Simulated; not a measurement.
# PrAgGa3, PBE: a self-consistent calculation at fixed positions

Program: an electronic-structure code (development build), plane waves with its own PAW datasets. The cell is a known structure type with other elements put in, then strained and with its atoms displaced. It was generated, and needn't be a real material.

## Input

Lengths are in Å, energies in eV and positions fractional. Keys for the starting density, mixing and convergence are left out.

```yaml
crystal:
  lattice:
    - [0.025053, 4.201951, 0.030655]
    - [4.201777, 0.025053, 0.002413]
    - [2.110409, 2.075307, -5.254271]
  atoms:
    - { symbol: Pr, position: [0.130907, 0.165664, 0.695653] }
    - { symbol: Ag, position: [0.503039, 0.498991, 0.973372] }
    - { symbol: Ga, position: [0.884596, 0.394914, 0.216625] }
    - { symbol: Ga, position: [0.379634, 0.914136, 0.217087] }
    - { symbol: Ga, position: [0.774073, 0.709994, 0.522334] }
kpoints:
  mp_grid: { grid: [5, 5, 4], shift: [0.0, 0.5, 0.5] }
magnetization:
  spin_polarized: false
scf:
  occupations: { method: fermi_dirac }
  lower_state_search: "off"
hamiltonian:
  pseudopotentials: { kind: paw }
  xc: pbe
basis:
  ecutwfc: 420
```

## Result

- Free energy: -25875.1197 eV per cell, -5175.0239 eV per atom (its zero depends on the PAW datasets)
- Energy extrapolated to zero smearing: -25874.8838 eV per cell
- Valence electrons: 71
- k-points at the start of the run: 50
- Spin: not polarised

Electrons near each atom are the smooth valence density's integral over a sphere (radii in Å: Pr 1.40, Ag 1.40, Ga 1.40). The spheres may overlap, only waves up to 11 Å⁻¹ are summed, and the values aren't ionic charges.

| Atom | Electrons |
|---|---|
| Pr 1 | 10.42 |
| Ag 2 | 18.55 |
| Ga 3 | 12.26 |
| Ga 4 | 12.28 |
| Ga 5 | 12.39 |

Long-wave Fourier components of the smooth valence density, as its integral over the cell times exp(-iG·r), in electrons:

| h k l | d, Å | Re | Im |
|---|---|---|---|
| 0 0 1 | 5.270 | 6.44 | -8.80 |
| 1 0 0 | 3.922 | -7.79 | 4.66 |
| 0 1 0 | 3.904 | -12.8 | 2.29 |
| 0 1 1 | 3.902 | -9.36 | -7.91 |
| 1 0 1 | 3.883 | -14.2 | -5.54 |
| 1 1 1 | 2.989 | 8.80 | 2.25 |
| 1 -1 0 | 2.953 | 8.13 | -5.22 |
| 1 0 -1 | 2.715 | -15.7 | -8.17 |
| 0 1 -1 | 2.697 | -11.8 | -6.54 |
| 0 1 2 | 2.694 | -16.0 | 6.88 |
| 1 0 2 | 2.676 | -12.1 | 4.88 |
| 0 0 2 | 2.635 | -0.03 | -8.29 |
| 1 1 0 | 2.612 | -2.22 | -21.5 |
| 1 1 2 | 2.588 | -2.38 | 25.4 |

This state isn't known to be the ground state.
